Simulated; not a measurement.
# Ho2, r2SCAN: a self-consistent calculation at fixed positions

Program: an electronic-structure code (development build), plane waves with its own PAW datasets. The cell is a known structure type with other elements put in, then strained and with its atoms displaced. It was generated, and needn't be a real material.

## Input

Lengths are in Å, energies in eV and positions fractional. Keys for the starting density, mixing and convergence are left out.

```yaml
crystal:
  lattice:
    - [3.506264, 0.014907, 0.034328]
    - [-1.740222, 3.085489, -0.016424]
    - [0.054595, 0.001359, 5.666469]
  atoms:
    - { symbol: Ho, position: [0.277784, 0.632136, 0.243167] }
    - { symbol: Ho, position: [0.619822, 0.318527, 0.776105] }
kpoints:
  mp_grid: { grid: [6, 6, 3], shift: [0.5, 0.0, 0.0] }
magnetization:
  spin_polarized: false
scf:
  occupations: { method: fermi_dirac }
  lower_state_search: standard
hamiltonian:
  pseudopotentials: { kind: paw }
  xc: r2scan
basis:
  ecutwfc: 500
```

## Result

- Free energy: -22655.7283 eV per cell, -11327.8642 eV per atom (its zero depends on the PAW datasets)
- Energy extrapolated to zero smearing: -22655.3657 eV per cell
- Valence electrons: 42
- k-points at the start of the run: 54
- Spin: not polarised

Electrons near each atom are the smooth valence density's integral over a sphere (radii in Å: Ho 1.40). The spheres may overlap, only waves up to 11 Å⁻¹ are summed, and the values aren't ionic charges.

| Atom | Electrons |
|---|---|
| Ho 1 | 18.95 |
| Ho 2 | 18.95 |

Long-wave Fourier components of the smooth valence density, as its integral over the cell times exp(-iG·r), in electrons:

| h k l | d, Å | Re | Im |
|---|---|---|---|
| 0 0 1 | 5.666 | 3.77 | -0.23 |
| 0 1 0 | 3.093 | -15.0 | -2.34 |
| 1 0 0 | 3.061 | -12.3 | -4.11 |
| 1 -1 0 | 3.039 | -12.6 | -2.12 |
| 0 0 2 | 2.833 | -25.2 | 3.06 |
| 0 1 1 | 2.715 | 19.4 | 1.83 |
| 0 1 -1 | 2.714 | -21.8 | -4.77 |
| 1 0 1 | 2.713 | -22.5 | -6.00 |
| 1 -1 1 | 2.697 | 20.7 | 2.20 |
| 1 0 -1 | 2.674 | 19.1 | 7.68 |
| 1 -1 -1 | 2.660 | -22.4 | -5.18 |
| 1 0 2 | 2.097 | 5.65 | 1.15 |
| 1 -1 2 | 2.090 | 12.8 | 0.58 |
| 0 1 2 | 2.089 | 14.2 | 0.48 |

This state isn't known to be the ground state.
